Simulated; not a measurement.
# V2F4, r2SCAN +U: a self-consistent calculation at fixed positions

Program: an electronic-structure code (development build), plane waves with its own PAW datasets. The cell is a known structure type with other elements put in, at an estimated volume. It was generated, and needn't be a real material.

## Input

Lengths are in Å, energies in eV and positions fractional. Keys for the starting density, mixing and convergence are left out.

```yaml
crystal:
  lattice:
    - [4.86279783, 0.0, 0.0]
    - [0.0, 4.86279783, 0.0]
    - [0.0, 0.0, 3.1965683]
  atoms:
    - { symbol: V, position: [0.0, 0.0, 0.0], spin: 3.0 }
    - { symbol: V, position: [0.5, 0.5, 0.5], spin: 3.0 }
    - { symbol: F, position: [0.304, 0.304, 0.0] }
    - { symbol: F, position: [0.696, 0.696, 0.0] }
    - { symbol: F, position: [0.804, 0.196, 0.5] }
    - { symbol: F, position: [0.196, 0.804, 0.5] }
kpoints:
  mp_grid: { grid: [4, 4, 6], shift: [0.0, 0.0, 0.5] }
magnetization:
  spin_polarized: true
scf:
  occupations: { method: fermi_dirac, width: 0.0864 }
hamiltonian:
  pseudopotentials: { kind: paw }
  xc: r2scan
  hubbard:
    projectors: all-electron-ortho-atomic
    sites: [{ species: V, l: d, u_eff: 2.72 }]
basis:
  ecutwfc: 500
```

## Result

- Free energy: -9078.5305 eV per cell, -1513.0884 eV per atom (its zero depends on the PAW datasets)
- Energy extrapolated to zero smearing: -9078.5305 eV per cell
- Valence electrons: 54
- k-points at the start of the run: 18
- Spin: collinear
- Total spin moment of the cell: about 6.0 μB

Electrons near each atom are the smooth valence density's integral over a sphere (radii in Å: V 1.40, F 0.96). The spheres may overlap, only waves up to 11 Å⁻¹ are summed, and the values aren't ionic charges. The spin moments are the program's own, from other spheres that don't overlap.

| Atom | Electrons | Spin moment, μB |
|---|---|---|
| V 1 | 12.17 | 2.31 |
| V 2 | 12.17 | 2.31 |
| F 3 | 6.79 | 0.03 |
| F 4 | 6.79 | 0.03 |
| F 5 | 6.79 | 0.03 |
| F 6 | 6.79 | 0.03 |

Long-wave Fourier components of the smooth valence density, as its integral over the cell times exp(-iG·r), in electrons:

| h k l | d, Å | Re | Im |
|---|---|---|---|
| 1 1 0 | 3.438 | 20.7 | 0.00 |
| 1 -1 0 | 3.438 | 20.7 | 0.00 |
| 0 1 1 | 2.671 | 8.58 | 0.00 |
| 0 1 -1 | 2.671 | 8.58 | 0.00 |
| 1 0 1 | 2.671 | 8.58 | 0.00 |
| 1 0 -1 | 2.671 | 8.58 | 0.00 |
| 0 2 0 | 2.431 | -0.63 | 0.00 |
| 2 0 0 | 2.431 | -0.63 | 0.00 |
| 1 1 1 | 2.341 | -16.6 | 0.00 |
| 1 1 -1 | 2.341 | -16.6 | 0.00 |
| 1 -1 1 | 2.341 | 16.6 | 0.00 |
| 1 -1 -1 | 2.341 | 16.6 | 0.00 |
| 1 2 0 | 2.175 | 10.4 | 0.00 |
| 1 -2 0 | 2.175 | -10.4 | 0.00 |

This state isn't known to be the ground state.
